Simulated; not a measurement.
# Ba3InBr2O5, PBE: a self-consistent calculation at fixed positions

Program: an electronic-structure code (development build), plane waves with its own PAW datasets. The cell is a crystal's, with a point defect. It was generated, and needn't be a real material.

## Input

Lengths are in Å, energies in eV and positions fractional. Keys for the starting density, mixing and convergence are left out.

```yaml
crystal:
  lattice:
    - [0.009377, 4.273828, -0.001179]
    - [4.215302, 0.009377, 0.007187]
    - [2.090503, 2.145183, -12.834011]
  atoms:
    - { symbol: Ba, position: [0.512333, 0.463045, 0.001145] }
    - { symbol: Ba, position: [0.333948, 0.362296, 0.331] }
    - { symbol: Ba, position: [0.685743, 0.682755, 0.681475] }
    - { symbol: In, position: [0.912066, 0.918155, 0.153934] }
    - { symbol: Br, position: [0.16679, 0.152147, 0.588794] }
    - { symbol: Br, position: [0.806256, 0.796737, 0.396114] }
    - { symbol: O, position: [0.56425, 0.047946, 0.837361] }
    - { symbol: O, position: [0.083589, 0.63248, 0.846058] }
    - { symbol: O, position: [0.415626, 0.968413, 0.168798] }
    - { symbol: O, position: [0.903211, 0.441127, 0.167863] }
    - { symbol: O, position: [0.061711, 0.027745, 0.968684] }
kpoints:
  mp_grid: { grid: [4, 4, 2], shift: [0.5, 0.5, 0.0] }
magnetization:
  spin_polarized: true
scf:
  occupations: { method: fermi_dirac }
hamiltonian:
  pseudopotentials: { kind: paw }
  xc: pbe
total_charge: -1
basis:
  ecutwfc: 420
```

## Result

- Free energy: -31845.8135 eV per cell, -2895.0740 eV per atom (its zero depends on the PAW datasets)
- Energy extrapolated to zero smearing: -31845.7653 eV per cell
- Valence electrons: 88
- k-points at the start of the run: 16
- Spin: collinear
- Total spin moment of the cell: about 2.1 μB

Electrons near each atom are the smooth valence density's integral over a sphere (radii in Å: Ba 1.40, In 1.40, Br 1.40, O 0.95). The spheres may overlap, only waves up to 11 Å⁻¹ are summed, and the values aren't ionic charges. The spin moments are the program's own, from other spheres that don't overlap.

| Atom | Electrons | Spin moment, μB |
|---|---|---|
| Ba 1 | 7.37 | 0.00 |
| Ba 2 | 7.45 | 0.00 |
| Ba 3 | 7.42 | -0.02 |
| In 4 | 11.71 | 0.00 |
| Br 5 | 6.23 | 0.00 |
| Br 6 | 6.24 | 0.00 |
| O 7 | 5.34 | 0.82 |
| O 8 | 5.31 | 0.92 |
| O 9 | 5.63 | 0.01 |
| O 10 | 5.66 | 0.01 |
| O 11 | 5.41 | 0.38 |

Long-wave Fourier components of the smooth valence density, as its integral over the cell times exp(-iG·r), in electrons:

| h k l | d, Å | Re | Im |
|---|---|---|---|
| 0 0 1 | 12.837 | 15.4 | -9.68 |
| 0 0 2 | 6.418 | -6.55 | -6.54 |
| 0 0 3 | 4.279 | -7.21 | 1.62 |
| 1 0 1 | 4.216 | 3.92 | -3.85 |
| 1 0 0 | 4.215 | 5.77 | 3.77 |
| 0 1 0 | 4.162 | 7.93 | 5.28 |
| 0 1 1 | 4.157 | 2.29 | -1.79 |
| 1 0 2 | 3.824 | 7.56 | -10.7 |
| 1 0 -1 | 3.823 | 1.90 | 5.91 |
| 0 1 -1 | 3.787 | 6.65 | 3.79 |
| 0 1 2 | 3.776 | 1.62 | -11.6 |
| 1 0 3 | 3.286 | 0.04 | -1.72 |
| 1 0 -2 | 3.284 | -4.06 | 1.44 |
| 0 1 -2 | 3.264 | -0.75 | 1.16 |

This state isn't known to be the ground state.
